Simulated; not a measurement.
# Ce4Sb4Au3Pd, BLYP: a self-consistent calculation at fixed positions

Program: an electronic-structure code (development build), plane waves with its own PAW datasets. The cell is a crystal's, with a point defect. It was generated, and needn't be a real material.

## Input

Lengths are in Å, energies in eV and positions fractional. Keys for the starting density, mixing and convergence are left out.

```yaml
crystal:
  lattice:
    - [4.630446, -0.005004, 0.002336]
    - [-2.319552, 4.001577, -0.00166]
    - [0.00842, -0.002051, 16.655264]
  atoms:
    - { symbol: Ce, position: [0.962032, 0.006186, 0.994955] }
    - { symbol: Ce, position: [0.988799, 0.970565, 0.5144] }
    - { symbol: Sb, position: [0.285016, 0.665303, 0.125834] }
    - { symbol: Sb, position: [0.694002, 0.319678, 0.61531] }
    - { symbol: Sb, position: [0.331708, 0.653084, 0.389144] }
    - { symbol: Sb, position: [0.659292, 0.332006, 0.892529] }
    - { symbol: Au, position: [0.685089, 0.312821, 0.160755] }
    - { symbol: Au, position: [0.331671, 0.657572, 0.660171] }
    - { symbol: Pd, position: [0.636092, 0.31771, 0.34355] }
    - { symbol: Au, position: [0.338028, 0.626014, 0.842355] }
    - { symbol: Ce, position: [0.988075, 0.985371, 0.245667] }
    - { symbol: Ce, position: [0.991377, 0.024219, 0.762226] }
kpoints:
  mp_grid: { grid: [5, 5, 1], shift: [0.5, 0.5, 0.5] }
magnetization:
  spin_polarized: false
scf:
  occupations: { method: fermi_dirac }
  lower_state_search: "off"
hamiltonian:
  pseudopotentials: { kind: paw }
  xc: blyp
basis:
  ecutwfc: 420
```

## Result

- Free energy: -98908.1610 eV per cell, -8242.3468 eV per atom (its zero depends on the PAW datasets)
- Energy extrapolated to zero smearing: -98907.6242 eV per cell
- Valence electrons: 183
- k-points at the start of the run: 13
- Spin: not polarised

Electrons near each atom are the smooth valence density's integral over a sphere (radii in Å: Ce 1.40, Sb 1.40, Au 1.40, Pd 1.40). The spheres may overlap, only waves up to 11 Å⁻¹ are summed, and the values aren't ionic charges.

| Atom | Electrons |
|---|---|
| Ce 1 | 9.32 |
| Ce 2 | 9.31 |
| Sb 3 | 13.39 |
| Sb 4 | 13.34 |
| Sb 5 | 13.22 |
| Sb 6 | 13.37 |
| Au 7 | 18.10 |
| Au 8 | 17.98 |
| Pd 9 | 17.31 |
| Au 10 | 18.07 |
| Ce 11 | 9.35 |
| Ce 12 | 9.40 |

Long-wave Fourier components of the smooth valence density, as its integral over the cell times exp(-iG·r), in electrons:

| h k l | d, Å | Re | Im |
|---|---|---|---|
| 0 0 1 | 16.655 | 1.11 | 1.24 |
| 0 0 2 | 8.328 | -22.0 | -0.69 |
| 0 0 3 | 5.552 | -4.29 | 5.24 |
| 0 0 4 | 4.164 | -53.5 | 5.13 |
| 1 -1 0 | 4.011 | -24.9 | 5.92 |
| 1 0 0 | 4.004 | -20.3 | 1.25 |
| 0 1 0 | 3.999 | -24.5 | -4.27 |
| 1 -1 1 | 3.901 | -20.4 | 6.95 |
| 1 -1 -1 | 3.899 | 20.2 | -4.86 |
| 1 0 1 | 3.893 | 17.3 | 1.57 |
| 1 0 -1 | 3.892 | -11.5 | 1.52 |
| 0 1 -1 | 3.889 | 13.9 | 0.72 |
| 0 1 1 | 3.888 | -14.0 | -5.81 |
| 1 -1 2 | 3.615 | 7.55 | 8.53 |

This state isn't known to be the ground state.
